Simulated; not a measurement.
# La3Mg3Tl3, PBE with spin-orbit coupling: a self-consistent calculation at fixed positions

Program: an electronic-structure code (development build), plane waves with its own PAW datasets. The cell is strained, with displaced atoms. It was generated, and needn't be a real material.

## Input

Lengths are in Å, energies in eV and positions fractional. Keys for the starting density, mixing and convergence are left out.

```yaml
crystal:
  lattice:
    - [8.026346, 0.000486, -0.062467]
    - [-4.012752, 6.780242, -0.009505]
    - [-0.038205, -0.02877, 4.862541]
  atoms:
    - { symbol: La, position: [0.435611, 0.011107, 0.996205] }
    - { symbol: La, position: [0.583517, 0.575588, 0.040047] }
    - { symbol: La, position: [0.949746, 0.392951, 0.011241] }
    - { symbol: Mg, position: [0.743335, 0.962715, 0.465524] }
    - { symbol: Mg, position: [0.214743, 0.236279, 0.526507] }
    - { symbol: Mg, position: [0.999092, 0.826831, 0.546626] }
    - { symbol: Tl, position: [0.977923, 0.990412, 0.951612] }
    - { symbol: Tl, position: [0.678414, 0.321317, 0.507061] }
    - { symbol: Tl, position: [0.389826, 0.695088, 0.546635] }
kpoints:
  mp_grid: { grid: [3, 3, 4], shift: [0.5, 0.5, 0.5] }
magnetization:
  noncollinear: true
  spin_orbit: true
scf:
  occupations: { method: gaussian, width: 0.0264 }
hamiltonian:
  pseudopotentials: { kind: paw_fr }
  xc: pbe
basis:
  ecutwfc: 420
```

## Result

- Free energy: -58979.1070 eV per cell, -6553.2341 eV per atom (its zero depends on the PAW datasets)
- Energy extrapolated to zero smearing: -58979.1069 eV per cell
- Valence electrons: 102
- k-points at the start of the run: 18
- Spin: spinor wavefunctions, with every site's spin moment under 0.01 μB

Electrons near each atom are the smooth valence density's integral over a sphere (radii in Å: La 1.40, Mg 1.40, Tl 1.40). The spheres may overlap, only waves up to 11 Å⁻¹ are summed, and the values aren't ionic charges.

| Atom | Electrons |
|---|---|
| La 1 | 8.17 |
| La 2 | 8.19 |
| La 3 | 8.18 |
| Mg 4 | 9.06 |
| Mg 5 | 8.87 |
| Mg 6 | 9.07 |
| Tl 7 | 11.55 |
| Tl 8 | 11.50 |
| Tl 9 | 11.48 |

Long-wave Fourier components of the smooth valence density, as its integral over the cell times exp(-iG·r), in electrons:

| h k l | d, Å | Re | Im |
|---|---|---|---|
| 1 -1 0 | 6.907 | 8.17 | 3.46 |
| 1 0 0 | 6.907 | 0.89 | 8.55 |
| 0 1 0 | 6.780 | 10.5 | 0.21 |
| 0 0 1 | 4.862 | -13.8 | 6.31 |
| 2 -1 0 | 4.013 | 17.0 | -9.86 |
| 1 0 -1 | 4.013 | 0.32 | -3.06 |
| 1 -1 -1 | 3.990 | -2.20 | -5.65 |
| 0 1 -1 | 3.974 | 1.88 | -4.63 |
| 1 -1 1 | 3.962 | 0.49 | -0.84 |
| 1 0 1 | 3.939 | 9.89 | 4.72 |
| 1 -2 0 | 3.938 | 17.7 | -3.68 |
| 1 1 0 | 3.938 | 13.7 | -2.22 |
| 0 1 1 | 3.929 | -2.44 | 1.20 |
| 2 -2 0 | 3.453 | 7.42 | 2.86 |

This state isn't known to be the ground state.
